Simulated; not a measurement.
# HAl, PBE: a self-consistent calculation at fixed positions

Program: an electronic-structure code (development build), plane waves with its own PAW datasets. The system is an isolated atom, molecule or cluster in a periodic box.

## Input

Lengths are in Å, energies in eV and positions fractional. Keys for the starting density, mixing and convergence are left out.

```yaml
crystal:
  lattice:
    - [9.74166, 0.0, 0.0]
    - [0.0, 8.854669, 0.0]
    - [0.0, 0.0, 7.864151]
  atoms:
    - { symbol: H, position: [0.422570217, 0.476379308, 0.505697773], spin: 1.0 }
    - { symbol: Al, position: [0.577429783, 0.523620692, 0.494302227], spin: 1.0 }
kpoints:
  mp_grid: { grid: [1, 1, 1], shift: [0.0, 0.0, 0.0] }
magnetization:
  spin_polarized: true
scf:
  occupations: { method: gaussian, width: 0.0134 }
hamiltonian:
  pseudopotentials: { kind: paw }
  xc: pbe
basis:
  ecutwfc: 420
```

## Result

- Free energy: -550.6137 eV per cell, -275.3069 eV per atom (its zero depends on the PAW datasets)
- Energy extrapolated to zero smearing: -550.6137 eV per cell
- Valence electrons: 4
- k-points at the start of the run: 1
- Spin: collinear, with every site's spin moment under 0.01 μB

Electrons near each atom are the smooth valence density's integral over a sphere (radii in Å: H 0.66, Al 1.40). The spheres may overlap, only waves up to 11 Å⁻¹ are summed, and the values aren't ionic charges.

| Atom | Electrons |
|---|---|
| H 1 | 0.72 |
| Al 2 | 1.82 |

Long-wave Fourier components of the smooth valence density, as its integral over the cell times exp(-iG·r), in electrons:

| h k l | d, Å | Re | Im |
|---|---|---|---|
| 1 0 0 | 9.742 | -2.93 | 0.70 |
| 0 1 0 | 8.855 | -3.42 | 0.23 |
| 0 0 1 | 7.864 | -3.35 | -0.05 |
| 1 1 0 | 6.552 | 2.22 | -0.61 |
| 1 -1 0 | 6.552 | 2.86 | -0.38 |
| 1 0 1 | 6.119 | 2.57 | -0.44 |
| 1 0 -1 | 6.119 | 2.42 | -0.49 |
| 0 1 1 | 5.880 | 2.92 | -0.12 |
| 0 1 -1 | 5.880 | 2.87 | -0.19 |
| 1 1 1 | 5.034 | -2.00 | 0.37 |
| 1 1 -1 | 5.034 | -1.84 | 0.39 |
| 1 -1 1 | 5.034 | -2.49 | 0.22 |
| 1 -1 -1 | 5.034 | -2.40 | 0.27 |
| 2 0 0 | 4.871 | 1.02 | -0.32 |

This state isn't known to be the ground state.
